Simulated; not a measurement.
# Ho2Ni2Si2H2, PBE: a self-consistent calculation at fixed positions

Program: an electronic-structure code (development build), plane waves with its own PAW datasets. The cell is a known structure type with other elements put in, at an estimated volume. It was generated, and needn't be a real material.

## Input

Lengths are in Å, energies in eV and positions fractional. Keys for the starting density, mixing and convergence are left out.

```yaml
crystal:
  lattice:
    - [3.97277304, 0.0, 0.0]
    - [0.0, 3.97277304, 0.0]
    - [0.0, 0.0, 7.70780513]
  atoms:
    - { symbol: Ho, position: [0.25, 0.25, 0.15473], spin: 4.0 }
    - { symbol: Ho, position: [0.75, 0.75, 0.84527], spin: 4.0 }
    - { symbol: Ni, position: [0.75, 0.25, 0.5], spin: 2.0 }
    - { symbol: Ni, position: [0.25, 0.75, 0.5], spin: 2.0 }
    - { symbol: Si, position: [0.25, 0.25, 0.65441] }
    - { symbol: Si, position: [0.75, 0.75, 0.34559] }
    - { symbol: H, position: [0.75, 0.25, 0.0] }
    - { symbol: H, position: [0.25, 0.75, 0.0] }
kpoints:
  mp_grid: { grid: [5, 5, 3], shift: [0.0, 0.0, 0.5] }
magnetization:
  spin_polarized: true
scf:
  occupations: { method: cold, width: 0.0102 }
hamiltonian:
  pseudopotentials: { kind: paw }
  xc: pbe
basis:
  ecutwfc: 420
```

## Result

- Free energy: -35626.9016 eV per cell, -4453.3627 eV per atom (its zero depends on the PAW datasets)
- Energy extrapolated to zero smearing: -35626.9015 eV per cell
- Valence electrons: 88
- k-points at the start of the run: 38 (the crystal's symmetry wasn't imposed)
- Spin: collinear
- Total spin moment of the cell: about 7.4 μB

Electrons near each atom are the smooth valence density's integral over a sphere (radii in Å: Ho 1.40, Ni 1.38, Si 1.40, H 0.66). The spheres may overlap, only waves up to 11 Å⁻¹ are summed, and the values aren't ionic charges. The spin moments are the program's own, from other spheres that don't overlap.

| Atom | Electrons | Spin moment, μB |
|---|---|---|
| Ho 1 | 18.80 | 3.55 |
| Ho 2 | 18.80 | 3.55 |
| Ni 3 | 17.90 | 0.07 |
| Ni 4 | 17.90 | 0.07 |
| Si 5 | 3.51 | 0.00 |
| Si 6 | 3.51 | 0.00 |
| H 7 | 0.67 | -0.01 |
| H 8 | 0.67 | -0.01 |

Long-wave Fourier components of the smooth valence density, as its integral over the cell times exp(-iG·r), in electrons:

| h k l | d, Å | Re | Im |
|---|---|---|---|
| 0 0 1 | 7.708 | -14.5 | 0.00 |
| 0 0 2 | 3.854 | 19.0 | 0.00 |
| 0 1 1 | 3.531 | -22.0 | 0.00 |
| 0 1 -1 | 3.531 | 22.0 | 0.00 |
| 1 0 1 | 3.531 | -22.0 | 0.00 |
| 1 0 -1 | 3.531 | 22.0 | 0.00 |
| 1 1 0 | 2.809 | 0.28 | 0.00 |
| 1 -1 0 | 2.809 | -0.28 | 0.00 |
| 0 1 2 | 2.766 | -25.2 | 0.00 |
| 0 1 -2 | 2.766 | 25.2 | 0.00 |
| 1 0 2 | 2.766 | -25.2 | 0.00 |
| 1 0 -2 | 2.766 | 25.2 | 0.00 |
| 1 1 1 | 2.639 | -37.2 | 0.00 |
| 1 1 -1 | 2.639 | -37.2 | 0.00 |

This state isn't known to be the ground state. An open f shell has many self-consistent states, and a run often ends in a higher one.
